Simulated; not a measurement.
# K2Sn2Sb2As, PBE: a self-consistent calculation at fixed positions

Program: an electronic-structure code (development build), plane waves with its own PAW datasets. The cell is a crystal's, with a point defect. It was generated, and needn't be a real material.

## Input

Lengths are in Å, energies in eV and positions fractional. Keys for the starting density, mixing and convergence are left out.

```yaml
crystal:
  lattice:
    - [2.251699, 3.918432, 0.007716]
    - [-2.205328, 3.89166, -0.006722]
    - [0.043617, 0.001733, 13.492718]
  atoms:
    - { symbol: K, position: [0.347296, 0.371167, 0.72037] }
    - { symbol: K, position: [0.611041, 0.665235, 0.219845] }
    - { symbol: Sn, position: [0.933516, 0.988791, 0.994105] }
    - { symbol: Sn, position: [0.002966, 0.046068, 0.488677] }
    - { symbol: Sb, position: [0.295159, 0.297472, 0.393577] }
    - { symbol: Sb, position: [0.659455, 0.56226, 0.919197] }
    - { symbol: As, position: [0.338235, 0.236659, 0.932288] }
kpoints:
  mp_grid: { grid: [5, 5, 2], shift: [0.0, 0.5, 0.5] }
magnetization:
  spin_polarized: false
scf:
  occupations: { method: fermi_dirac }
  lower_state_search: "off"
hamiltonian:
  pseudopotentials: { kind: paw }
  xc: pbe
basis:
  ecutwfc: 420
```

## Result

- Free energy: -32945.7385 eV per cell, -4706.5341 eV per atom (its zero depends on the PAW datasets)
- Energy extrapolated to zero smearing: -32945.6948 eV per cell
- Valence electrons: 91
- k-points at the start of the run: 25
- Spin: not polarised

Electrons near each atom are the smooth valence density's integral over a sphere (radii in Å: K 1.40, Sn 1.40, Sb 1.40, As 1.40). The spheres may overlap, only waves up to 11 Å⁻¹ are summed, and the values aren't ionic charges.

| Atom | Electrons |
|---|---|
| K 1 | 7.86 |
| K 2 | 7.82 |
| Sn 3 | 12.61 |
| Sn 4 | 12.28 |
| Sb 5 | 13.24 |
| Sb 6 | 13.53 |
| As 7 | 14.48 |

Long-wave Fourier components of the smooth valence density, as its integral over the cell times exp(-iG·r), in electrons:

| h k l | d, Å | Re | Im |
|---|---|---|---|
| 0 0 1 | 13.492 | 14.7 | 3.62 |
| 0 0 2 | 6.746 | 29.3 | 31.5 |
| 0 0 3 | 4.497 | 9.07 | 11.7 |
| 1 1 0 | 3.905 | -1.53 | 2.37 |
| 1 0 0 | 3.891 | -4.19 | -8.48 |
| 0 1 0 | 3.851 | -0.09 | -19.0 |
| 1 1 1 | 3.751 | -6.83 | -1.97 |
| 1 1 -1 | 3.751 | 3.96 | -5.22 |
| 1 0 1 | 3.744 | -7.27 | 9.74 |
| 1 0 -1 | 3.733 | -11.0 | 15.0 |
| 0 1 -1 | 3.708 | -10.2 | 9.84 |
| 0 1 1 | 3.698 | 1.08 | 2.29 |
| 1 1 2 | 3.380 | 10.2 | -10.3 |
| 1 1 -2 | 3.379 | 11.6 | 12.4 |

This state isn't known to be the ground state.
